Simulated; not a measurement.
# MoO6CoSr2, PBE: a self-consistent calculation at fixed positions

Program: an electronic-structure code (development build), plane waves with its own PAW datasets. The cell is disordered. It was generated, and needn't be a real material.

## Input

Lengths are in Å, energies in eV and positions fractional. Keys for the starting density, mixing and convergence are left out.

```yaml
crystal:
  lattice:
    - [6.101893, -0.966108, 0.360646]
    - [-0.454542, 4.291169, -2.429391]
    - [-0.052775, 0.50844, 4.687885]
  atoms:
    - { symbol: Mo, position: [0.835742, 0.722827, 0.476028] }
    - { symbol: O, position: [0.959852, 0.715787, 0.018214] }
    - { symbol: O, position: [0.165378, 0.768703, 0.281462] }
    - { symbol: O, position: [0.247887, 0.408494, 0.293975] }
    - { symbol: O, position: [0.804949, 0.315041, 0.688816] }
    - { symbol: O, position: [0.096492, 0.067062, 0.262641] }
    - { symbol: O, position: [0.016866, 0.393069, 0.480437] }
    - { symbol: Co, position: [0.448933, 0.831375, 0.533904] }
    - { symbol: Sr, position: [0.695969, 0.043659, 0.112378] }
    - { symbol: Sr, position: [0.33054, 0.384791, 0.783731] }
kpoints:
  mp_grid: { grid: [3, 4, 4], shift: [0.5, 0.0, 0.0] }
magnetization:
  spin_polarized: false
scf:
  occupations: { method: fermi_dirac }
  lower_state_search: "off"
hamiltonian:
  pseudopotentials: { kind: paw }
  xc: pbe
basis:
  ecutwfc: 420
```

## Result

- Free energy: -20555.2135 eV per cell, -2055.5214 eV per atom (its zero depends on the PAW datasets)
- Energy extrapolated to zero smearing: -20555.1152 eV per cell
- Valence electrons: 87
- k-points at the start of the run: 26
- Spin: not polarised

Electrons near each atom are the smooth valence density's integral over a sphere (radii in Å: Mo 1.40, O 0.95, Co 1.39, Sr 1.40). The spheres may overlap, only waves up to 11 Å⁻¹ are summed, and the values aren't ionic charges.

| Atom | Electrons |
|---|---|
| Mo 1 | 12.50 |
| O 2 | 5.53 |
| O 3 | 5.60 |
| O 4 | 5.65 |
| O 5 | 5.49 |
| O 6 | 5.61 |
| O 7 | 5.63 |
| Co 8 | 16.83 |
| Sr 9 | 8.31 |
| Sr 10 | 8.20 |

Long-wave Fourier components of the smooth valence density, as the integral over the cell of the density times exp(-iG·r), in electrons:

| h k l | d, Å | Re | Im |
|---|---|---|---|
| 1 0 0 | 5.966 | 4.83 | -1.58 |
| 0 1 0 | 4.392 | 0.50 | 14.1 |
| 0 0 1 | 4.322 | -22.7 | -7.71 |
| 1 -1 0 | 4.089 | -5.62 | 9.07 |
| 0 1 -1 | 3.973 | -3.75 | -5.31 |
| 1 0 -1 | 3.639 | 9.82 | 12.7 |
| 1 -1 1 | 3.595 | 5.37 | -11.1 |
| 1 0 1 | 3.376 | -0.38 | -8.48 |
| 1 1 0 | 3.161 | -10.0 | 0.19 |
| 1 1 -1 | 3.079 | 3.26 | 20.8 |
| 2 0 0 | 2.983 | -0.02 | 11.3 |
| 2 -1 0 | 2.841 | 14.7 | -19.0 |
| 0 1 1 | 2.605 | 5.14 | -15.6 |
| 2 -1 1 | 2.603 | -11.5 | -6.38 |

This state isn't known to be the ground state. Spin polarisation was switched off, and a magnetic state may lie much lower.
